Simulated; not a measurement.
# Au6Cu2, PBE: a self-consistent calculation at fixed positions

Program: an electronic-structure code (development build), plane waves with its own PAW datasets. The cell matches entry 1510492 of the Crystallography Open Database, at 1.011 times its volume per atom.

## Input

Lengths are in Å, energies in eV and positions fractional. Keys for the starting density, mixing and convergence are left out.

```yaml
crystal:
  lattice:
    - [3.99450893, 0.0, 0.0]
    - [0.0, 7.98901786, 0.0]
    - [0.0, 0.0, 3.99450893]
  atoms:
    - { symbol: Au, position: [0.0, 0.25, 0.5] }
    - { symbol: Au, position: [0.0, 0.75, 0.5] }
    - { symbol: Au, position: [0.5, 0.0, 0.5] }
    - { symbol: Au, position: [0.5, 0.5, 0.5] }
    - { symbol: Au, position: [0.5, 0.25, 0.0] }
    - { symbol: Au, position: [0.5, 0.75, 0.0] }
    - { symbol: Cu, position: [0.0, 0.0, 0.0] }
    - { symbol: Cu, position: [0.0, 0.5, 0.0] }
kpoints:
  mp_grid: { grid: [5, 3, 5], shift: [0.0, 0.5, 0.0] }
magnetization:
  spin_polarized: false
scf:
  occupations: { method: fermi_dirac, width: 0.0738 }
hamiltonian:
  pseudopotentials: { kind: paw }
  xc: pbe
basis:
  ecutwfc: 420
```

## Result

- Free energy: -92146.2627 eV per cell, -11518.2828 eV per atom (its zero depends on the PAW datasets)
- Energy extrapolated to zero smearing: -92146.2225 eV per cell
- Valence electrons: 152
- k-points at the start of the run: 12
- Spin: not polarised

Electrons near each atom are the smooth valence density's integral over a sphere (radii in Å: Au 1.40, Cu 1.40). The spheres may overlap, only waves up to 11 Å⁻¹ are summed, and the values aren't ionic charges.

| Atom | Electrons |
|---|---|
| Au 1 | 17.91 |
| Au 2 | 17.91 |
| Au 3 | 17.91 |
| Au 4 | 17.91 |
| Au 5 | 17.91 |
| Au 6 | 17.91 |
| Cu 7 | 18.36 |
| Cu 8 | 18.36 |

Long-wave Fourier components of the smooth valence density, as its integral over the cell times exp(-iG·r), in electrons:

| h k l | d, Å | Re | Im |
|---|---|---|---|
| 0 0 1 | 3.994 | 3.80 | 0.00 |
| 0 2 0 | 3.994 | 3.80 | 0.00 |
| 1 0 0 | 3.994 | 3.80 | 0.00 |
| 0 2 1 | 2.825 | 6.19 | 0.00 |
| 0 2 -1 | 2.825 | 6.19 | 0.00 |
| 1 0 1 | 2.825 | 6.19 | 0.00 |
| 1 0 -1 | 2.825 | 6.19 | 0.00 |
| 1 2 0 | 2.825 | 6.19 | 0.00 |
| 1 -2 0 | 2.825 | 6.19 | 0.00 |
| 1 2 1 | 2.306 | 77.6 | 0.00 |
| 1 2 -1 | 2.306 | 77.6 | 0.00 |
| 1 -2 1 | 2.306 | 77.6 | 0.00 |
| 1 -2 -1 | 2.306 | 77.6 | 0.00 |
| 0 0 2 | 1.997 | 65.0 | 0.00 |

This state isn't known to be the ground state.
